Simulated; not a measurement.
# B2TmIn, PBE: a self-consistent calculation at fixed positions

Program: an electronic-structure code (development build), plane waves with its own PAW datasets. The cell is a known structure type with other elements put in, then strained and with its atoms displaced. It was generated, and needn't be a real material.

## Input

Lengths are in Å, energies in eV and positions fractional. Keys for the starting density, mixing and convergence are left out.

```yaml
crystal:
  lattice:
    - [-0.000896, 3.010864, 3.0169]
    - [3.020714, -0.004539, 3.020543]
    - [3.017023, 3.010815, -0.000848]
  atoms:
    - { symbol: B, position: [0.150741, 0.24208, 0.19796] }
    - { symbol: B, position: [0.65773, 0.724502, 0.839301] }
    - { symbol: Tm, position: [0.427652, 0.476138, 0.581493] }
    - { symbol: In, position: [0.985036, 0.02198, 0.990104] }
kpoints:
  mp_grid: { grid: [5, 5, 5], shift: [0.0, 0.0, 0.0] }
magnetization:
  spin_polarized: false
scf:
  occupations: { method: fermi_dirac }
  lower_state_search: "off"
hamiltonian:
  pseudopotentials: { kind: paw }
  xc: pbe
basis:
  ecutwfc: 420
```

## Result

- Free energy: -18817.0966 eV per cell, -4704.2741 eV per atom (its zero depends on the PAW datasets)
- Energy extrapolated to zero smearing: -18817.0090 eV per cell
- Valence electrons: 42
- k-points at the start of the run: 63
- Spin: not polarised

Electrons near each atom are the smooth valence density's integral over a sphere (radii in Å: B 1.15, Tm 1.40, In 1.40). The spheres may overlap, only waves up to 11 Å⁻¹ are summed, and the values aren't ionic charges.

| Atom | Electrons |
|---|---|
| B 1 | 2.77 |
| B 2 | 2.54 |
| Tm 3 | 21.39 |
| In 4 | 11.89 |

Long-wave Fourier components of the smooth valence density, as its integral over the cell times exp(-iG·r), in electrons:

| h k l | d, Å | Re | Im |
|---|---|---|---|
| 0 1 0 | 3.489 | -8.71 | -3.81 |
| 1 0 0 | 3.483 | -6.85 | -6.72 |
| 0 0 1 | 3.483 | -4.97 | 8.80 |
| 1 1 1 | 3.482 | -9.68 | -2.13 |
| 0 1 1 | 3.019 | 19.8 | -6.22 |
| 1 1 0 | 3.019 | 18.5 | 6.89 |
| 1 0 1 | 3.013 | 21.1 | -0.98 |
| 1 2 1 | 2.136 | 17.9 | 3.06 |
| 1 -1 0 | 2.134 | 17.8 | 5.47 |
| 0 1 -1 | 2.134 | 15.7 | 6.66 |
| 1 0 -1 | 2.134 | 12.9 | 10.9 |
| 1 1 2 | 2.131 | 17.0 | -4.19 |
| 2 1 1 | 2.131 | 15.9 | 7.94 |
| 0 2 1 | 1.822 | -6.51 | 1.35 |

This state isn't known to be the ground state.
